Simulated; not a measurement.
# Na4N8P4, r2SCAN: a self-consistent calculation at fixed positions

Program: an electronic-structure code (development build), plane waves with its own PAW datasets. The cell is a slab in vacuum. It was generated, and needn't be a real material.

## Input

Lengths are in Å, energies in eV and positions fractional. Keys for the starting density, mixing and convergence are left out.

```yaml
crystal:
  lattice:
    - [4.924049, 0.0, 0.0]
    - [-0.001999, -4.920569, 0.0]
    - [0.0, 0.0, 23.17975039]
  atoms:
    - { symbol: Na, position: [0.319013, 0.698457, 0.41258738] }
    - { symbol: Na, position: [0.823744, 0.193619, 0.55741947] }
    - { symbol: Na, position: [0.815649, 0.686282, 0.47829457] }
    - { symbol: Na, position: [0.292196, 0.180288, 0.62738356] }
    - { symbol: "N", position: [0.055821, 0.315267, 0.44836928] }
    - { symbol: "N", position: [0.551035, 0.816271, 0.60178571] }
    - { symbol: "N", position: [0.676815, 0.43252, 0.36669938] }
    - { symbol: "N", position: [0.196343, 0.925139, 0.51912146] }
    - { symbol: "N", position: [0.553472, 0.067242, 0.44381743] }
    - { symbol: "N", position: [0.05758, 0.562402, 0.59423334] }
    - { symbol: "N", position: [0.957553, 0.935351, 0.3734912] }
    - { symbol: "N", position: [0.448614, 0.438089, 0.52161204] }
    - { symbol: P, position: [0.82202, 0.199093, 0.40555839] }
    - { symbol: P, position: [0.33226, 0.697554, 0.55512104] }
    - { symbol: P, position: [0.316625, 0.187009, 0.47798887] }
    - { symbol: P, position: [0.825383, 0.672148, 0.63330062] }
kpoints:
  mp_grid: { grid: [4, 4, 1], shift: [0.5, 0.0, 0.0] }
magnetization:
  spin_polarized: false
scf:
  occupations: { method: fermi_dirac }
  lower_state_search: "off"
hamiltonian:
  pseudopotentials: { kind: paw }
  xc: r2scan
efield:
  axis: 3
  dipole_correction: true
basis:
  ecutwfc: 500
```

## Result

- Free energy: -12071.4590 eV per cell, -754.4662 eV per atom (its zero depends on the PAW datasets)
- Energy extrapolated to zero smearing: -12071.3316 eV per cell
- Valence electrons: 96
- k-points at the start of the run: 8
- Spin: not polarised

Electrons near each atom are the smooth valence density's integral over a sphere (radii in Å: Na 1.40, N 1.02, P 1.39). The spheres may overlap, only waves up to 11 Å⁻¹ are summed, and the values aren't ionic charges.

| Atom | Electrons |
|---|---|
| Na 1 | 8.48 |
| Na 2 | 8.48 |
| Na 3 | 8.51 |
| Na 4 | 8.35 |
| N 5 | 5.44 |
| N 6 | 5.28 |
| N 7 | 4.73 |
| N 8 | 5.42 |
| N 9 | 5.41 |
| N 10 | 5.33 |
| N 11 | 4.74 |
| N 12 | 5.35 |
| P 13 | 7.55 |
| P 14 | 7.84 |
| P 15 | 7.82 |
| P 16 | 6.00 |

Long-wave Fourier components of the smooth valence density, as its integral over the cell times exp(-iG·r), in electrons:

| h k l | d, Å | Re | Im |
|---|---|---|---|
| 0 0 1 | 23.180 | -82.0 | 1.93 |
| 0 0 2 | 11.590 | 47.5 | -2.16 |
| 0 0 3 | 7.727 | -10.4 | 0.36 |
| 0 0 4 | 5.795 | -13.3 | 2.31 |
| 1 0 0 | 4.924 | 0.84 | -0.92 |
| 0 1 0 | 4.921 | -0.13 | 0.55 |
| 1 0 1 | 4.817 | 3.92 | 0.15 |
| 1 0 -1 | 4.817 | -5.10 | 2.08 |
| 0 1 1 | 4.813 | 1.87 | 0.11 |
| 0 1 -1 | 4.813 | -1.56 | -1.29 |
| 0 0 5 | 4.636 | 18.1 | -4.31 |
| 1 0 2 | 4.532 | -5.41 | 0.02 |
| 1 0 -2 | 4.532 | 5.68 | -2.17 |
| 0 1 2 | 4.529 | -3.47 | -0.23 |

This state isn't known to be the ground state.
